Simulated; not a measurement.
# F6Mn2, r2SCAN +U: a self-consistent calculation at fixed positions

Program: an electronic-structure code (development build), plane waves with its own PAW datasets. The cell is a known structure type with other elements put in, at an estimated volume. It was generated, and needn't be a real material.

## Input

Lengths are in Å, energies in eV and positions fractional. Keys for the starting density, mixing and convergence are left out.

```yaml
crystal:
  lattice:
    - [3.801732, 0.0, 0.0]
    - [0.0, 3.801732, 0.0]
    - [0.0, 0.0, 7.603464]
  atoms:
    - { symbol: F, position: [0.5, 0.0, 0.0] }
    - { symbol: F, position: [0.5, 0.0, 0.5] }
    - { symbol: F, position: [0.0, 0.5, 0.0] }
    - { symbol: F, position: [0.0, 0.5, 0.5] }
    - { symbol: F, position: [0.0, 0.0, 0.25] }
    - { symbol: F, position: [0.0, 0.0, 0.75] }
    - { symbol: Mn, position: [0.0, 0.0, 0.0], spin: 4.5 }
    - { symbol: Mn, position: [0.0, 0.0, 0.5], spin: 4.5 }
kpoints:
  mp_grid: { grid: [5, 5, 3], shift: [0.5, 0.5, 0.5] }
magnetization:
  spin_polarized: true
scf:
  occupations: { method: methfessel_paxton, width: 0.2414 }
hamiltonian:
  pseudopotentials: { kind: paw }
  xc: r2scan
  hubbard:
    projectors: all-electron-ortho-atomic
    sites: [{ species: Mn, l: d, u: 3.21, j: 0.66 }]
basis:
  ecutwfc: 500
```

## Result

- Free energy: -12669.7196 eV per cell, -1583.7150 eV per atom (its zero depends on the PAW datasets)
- Energy extrapolated to zero smearing: -12669.7198 eV per cell
- Valence electrons: 72
- k-points at the start of the run: 12
- Spin: collinear
- Total spin moment of the cell: about 8.0 μB

Electrons near each atom are the smooth valence density's integral over a sphere (radii in Å: F 0.96, Mn 1.40). The spheres may overlap, only waves up to 11 Å⁻¹ are summed, and the values aren't ionic charges. The spin moments are the program's own, from other spheres that don't overlap.

| Atom | Electrons | Spin moment, μB |
|---|---|---|
| F 1 | 6.79 | 0.00 |
| F 2 | 6.79 | 0.00 |
| F 3 | 6.79 | 0.00 |
| F 4 | 6.79 | 0.00 |
| F 5 | 6.79 | 0.00 |
| F 6 | 6.79 | 0.00 |
| Mn 7 | 15.22 | 3.47 |
| Mn 8 | 15.22 | 3.47 |

Long-wave Fourier components of the smooth valence density, as the integral over the cell of the density times exp(-iG·r), in electrons:

| h k l | d, Å | Re | Im |
|---|---|---|---|
| 0 0 2 | 3.802 | 34.7 | 0.00 |
| 0 1 0 | 3.802 | 34.7 | 0.00 |
| 1 0 0 | 3.802 | 34.7 | 0.00 |
| 0 1 2 | 2.688 | 8.61 | 0.00 |
| 0 1 -2 | 2.688 | 8.61 | 0.00 |
| 1 0 2 | 2.688 | 8.61 | 0.00 |
| 1 0 -2 | 2.688 | 8.61 | 0.00 |
| 1 1 0 | 2.688 | 8.60 | 0.00 |
| 1 -1 0 | 2.688 | 8.60 | 0.00 |
| 1 1 2 | 2.195 | -10.0 | 0.00 |
| 1 1 -2 | 2.195 | -10.0 | 0.00 |
| 1 -1 2 | 2.195 | -10.0 | 0.00 |
| 1 -1 -2 | 2.195 | -10.0 | 0.00 |
| 0 0 4 | 1.901 | 37.0 | 0.00 |

This state isn't known to be the ground state.
